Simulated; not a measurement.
# V2N6Ca6, PBE: a self-consistent calculation at fixed positions

Program: an electronic-structure code (development build), plane waves with its own PAW datasets. The cell is strained, with displaced atoms. It was generated, and needn't be a real material.

## Input

Lengths are in Å, energies in eV and positions fractional. Keys for the starting density, mixing and convergence are left out.

```yaml
crystal:
  lattice:
    - [4.367834, 5.305006, 0.051935]
    - [4.38053, -5.315456, -0.002581]
    - [-0.029252, -0.026596, -5.223064]
  atoms:
    - { symbol: V, position: [0.290876, 0.696699, 0.759091] }
    - { symbol: V, position: [0.702456, 0.299503, 0.244561] }
    - { symbol: "N", position: [0.125676, 0.866294, 0.734393] }
    - { symbol: "N", position: [0.874362, 0.131106, 0.24072] }
    - { symbol: "N", position: [0.185413, 0.42935, 0.749326] }
    - { symbol: "N", position: [0.820027, 0.561572, 0.251159] }
    - { symbol: "N", position: [0.43515, 0.187249, 0.247065] }
    - { symbol: "N", position: [0.569862, 0.820492, 0.75156] }
    - { symbol: Ca, position: [0.108095, 0.88779, 0.245086] }
    - { symbol: Ca, position: [0.882658, 0.106635, 0.758654] }
    - { symbol: Ca, position: [0.597592, 0.827345, 0.252996] }
    - { symbol: Ca, position: [0.40591, 0.166719, 0.755519] }
    - { symbol: Ca, position: [0.836306, 0.602066, 0.758514] }
    - { symbol: Ca, position: [0.169621, 0.401406, 0.25598] }
kpoints:
  mp_grid: { grid: [3, 3, 4], shift: [0.0, 0.0, 0.0] }
magnetization:
  spin_polarized: false
scf:
  occupations: { method: fermi_dirac }
  lower_state_search: "off"
hamiltonian:
  pseudopotentials: { kind: paw }
  xc: pbe
basis:
  ecutwfc: 420
```

## Result

- Free energy: -19044.2614 eV per cell, -1360.3044 eV per atom (its zero depends on the PAW datasets)
- Energy extrapolated to zero smearing: -19044.2542 eV per cell
- Valence electrons: 116
- k-points at the start of the run: 19
- Spin: not polarised

Electrons near each atom are the smooth valence density's integral over a sphere (radii in Å: V 1.40, N 1.02, Ca 1.40). The spheres may overlap, only waves up to 11 Å⁻¹ are summed, and the values aren't ionic charges.

| Atom | Electrons |
|---|---|
| V 1 | 13.17 |
| V 2 | 13.30 |
| N 3 | 4.89 |
| N 4 | 4.87 |
| N 5 | 4.77 |
| N 6 | 4.78 |
| N 7 | 4.77 |
| N 8 | 4.72 |
| Ca 9 | 8.49 |
| Ca 10 | 8.49 |
| Ca 11 | 8.47 |
| Ca 12 | 8.48 |
| Ca 13 | 8.51 |
| Ca 14 | 8.50 |

Long-wave Fourier components of the smooth valence density, as its integral over the cell times exp(-iG·r), in electrons:

| h k l | d, Å | Re | Im |
|---|---|---|---|
| 0 1 0 | 6.760 | 1.79 | 0.14 |
| 1 0 0 | 6.744 | 2.93 | 0.33 |
| 1 -1 0 | 5.310 | -12.8 | -0.17 |
| 0 0 1 | 5.223 | 1.84 | -0.04 |
| 1 1 0 | 4.374 | 4.42 | 1.91 |
| 1 0 -1 | 4.160 | -16.2 | 0.52 |
| 0 1 -1 | 4.137 | 16.7 | -0.84 |
| 0 1 1 | 4.129 | -16.5 | 0.12 |
| 1 0 1 | 4.099 | 15.9 | 0.84 |
| 1 -1 -1 | 3.743 | 4.91 | 0.44 |
| 1 -1 1 | 3.704 | -6.16 | -0.55 |
| 0 2 0 | 3.380 | -15.5 | -0.06 |
| 1 1 -1 | 3.372 | 2.93 | 0.50 |
| 2 0 0 | 3.372 | -15.2 | -0.39 |

This state isn't known to be the ground state.
